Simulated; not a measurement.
# N5La3V2, r2SCAN +U: a self-consistent calculation at fixed positions

Program: an electronic-structure code (development build), plane waves with its own PAW datasets. The cell is a crystal's, with a point defect. It was generated, and needn't be a real material.

## Input

Lengths are in Å, energies in eV and positions fractional. Keys for the starting density, mixing and convergence are left out.

```yaml
crystal:
  lattice:
    - [-0.086123, 4.101126, 0.01876]
    - [3.96098, -0.086123, -0.070661]
    - [2.120323, 1.958945, -10.386849]
  atoms:
    - { symbol: "N", position: [0.919658, 0.447896, 0.170019] }
    - { symbol: "N", position: [0.42832, 0.961452, 0.166967] }
    - { symbol: "N", position: [0.079249, 0.565394, 0.81427] }
    - { symbol: La, position: [0.039936, 0.019543, 0.993465] }
    - { symbol: V, position: [0.336186, 0.375498, 0.21293] }
    - { symbol: V, position: [0.586616, 0.621554, 0.806193] }
    - { symbol: "N", position: [0.280736, 0.302431, 0.389314] }
    - { symbol: "N", position: [0.707073, 0.695995, 0.601209] }
    - { symbol: La, position: [0.791928, 0.862068, 0.373033] }
    - { symbol: La, position: [0.172179, 0.166205, 0.625095] }
  symmetry: { detect: false, time_reversal: true }
kpoints:
  mp_grid: { grid: [5, 5, 2], shift: [0.5, 0.0, 0.5] }
magnetization:
  spin_polarized: true
scf:
  occupations: { method: fermi_dirac, width: 0.1304 }
  lower_state_search: "off"
hamiltonian:
  pseudopotentials: { kind: paw }
  xc: r2scan
  hubbard:
    projectors: all-electron-ortho-atomic
    sites: [{ species: V, l: d, u_eff: 4.03 }]
total_charge: -1
basis:
  ecutwfc: 500
```

## Result

- Free energy: -26545.8151 eV per cell, -2654.5815 eV per atom (its zero depends on the PAW datasets)
- Energy extrapolated to zero smearing: -26545.7681 eV per cell
- Valence electrons: 85
- k-points at the start of the run: 25
- Spin: collinear
- Total spin moment of the cell: about 2.9 μB

Electrons near each atom are the smooth valence density's integral over a sphere (radii in Å: N 1.02, La 1.40, V 1.40). The spheres may overlap, only waves up to 11 Å⁻¹ are summed, and the values aren't ionic charges. The spin moments are the program's own, from other spheres that don't overlap.

| Atom | Electrons | Spin moment, μB |
|---|---|---|
| N 1 | 4.88 | 0.14 |
| N 2 | 4.89 | 0.17 |
| N 3 | 4.89 | -0.10 |
| La 4 | 8.24 | 0.09 |
| V 5 | 13.26 | -0.80 |
| V 6 | 12.32 | 2.10 |
| N 7 | 4.93 | 0.06 |
| N 8 | 4.80 | -0.07 |
| La 9 | 8.28 | -0.01 |
| La 10 | 8.24 | 0.03 |

Long-wave Fourier components of the smooth valence density, as its integral over the cell times exp(-iG·r), in electrons:

| h k l | d, Å | Re | Im |
|---|---|---|---|
| 0 0 1 | 10.356 | 2.15 | -4.36 |
| 0 0 2 | 5.178 | -16.4 | -1.57 |
| 1 0 0 | 4.027 | -1.61 | -6.12 |
| 1 0 1 | 4.014 | -6.57 | -1.45 |
| 0 1 1 | 3.912 | -15.1 | -3.05 |
| 0 1 0 | 3.861 | -7.92 | -0.03 |
| 1 0 -1 | 3.537 | 9.36 | -3.63 |
| 1 0 2 | 3.512 | 5.18 | 2.75 |
| 0 1 2 | 3.486 | 8.27 | -3.30 |
| 0 0 3 | 3.452 | -9.96 | 2.39 |
| 0 1 -1 | 3.382 | 10.4 | 4.42 |
| 1 0 -2 | 2.925 | 15.2 | 4.00 |
| 0 1 3 | 2.913 | 23.8 | -4.06 |
| 1 -1 0 | 2.909 | 23.6 | 4.01 |

This state isn't known to be the ground state.
